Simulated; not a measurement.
# YP, PBE: a self-consistent calculation at fixed positions

Program: an electronic-structure code (development build), plane waves with its own PAW datasets. The cell is strained, with displaced atoms. It was generated, and needn't be a real material.

## Input

Lengths are in Å, energies in eV and positions fractional. Keys for the starting density, mixing and convergence are left out.

```yaml
crystal:
  lattice:
    - [0.010346, 2.809766, 2.776637]
    - [2.775985, -0.00207, 2.789053]
    - [2.787579, 2.833776, -0.013664]
  atoms:
    - { symbol: "Y", position: [0.49758, 0.469292, 0.569216] }
    - { symbol: P, position: [0.985479, 0.040112, 0.997157] }
kpoints:
  mp_grid: { grid: [6, 6, 6], shift: [0.0, 0.5, 0.0] }
magnetization:
  spin_polarized: false
scf:
  occupations: { method: fermi_dirac }
  lower_state_search: "off"
hamiltonian:
  pseudopotentials: { kind: paw }
  xc: pbe
basis:
  ecutwfc: 420
```

## Result

- Free energy: -4607.4324 eV per cell, -2303.7162 eV per atom (its zero depends on the PAW datasets)
- Energy extrapolated to zero smearing: -4607.4312 eV per cell
- Valence electrons: 16
- k-points at the start of the run: 108
- Spin: not polarised

Electrons near each atom are the smooth valence density's integral over a sphere (radii in Å: Y 1.40, P 1.39). The spheres may overlap, only waves up to 11 Å⁻¹ are summed, and the values aren't ionic charges.

| Atom | Electrons |
|---|---|
| Y 1 | 8.97 |
| P 2 | 4.72 |

Long-wave Fourier components of the smooth valence density, as its integral over the cell times exp(-iG·r), in electrons:

| h k l | d, Å | Re | Im |
|---|---|---|---|
| 0 0 1 | 3.248 | -2.99 | 2.49 |
| 0 1 0 | 3.230 | -3.49 | -1.67 |
| 1 1 1 | 3.227 | -3.40 | 0.97 |
| 1 0 0 | 3.211 | -3.52 | 0.11 |
| 1 0 1 | 2.823 | 6.05 | -1.77 |
| 1 1 0 | 2.790 | 6.23 | 0.71 |
| 0 1 1 | 2.776 | 6.15 | -1.50 |
| 0 1 -1 | 1.993 | 2.56 | 1.56 |
| 1 1 2 | 1.987 | 2.48 | -1.74 |
| 2 1 1 | 1.975 | 2.94 | -0.59 |
| 1 -1 0 | 1.972 | 2.95 | -0.39 |
| 1 0 -1 | 1.968 | 2.72 | 1.20 |
| 1 2 1 | 1.968 | 2.97 | -0.20 |
| 1 0 2 | 1.706 | -1.38 | 1.49 |

This state isn't known to be the ground state.
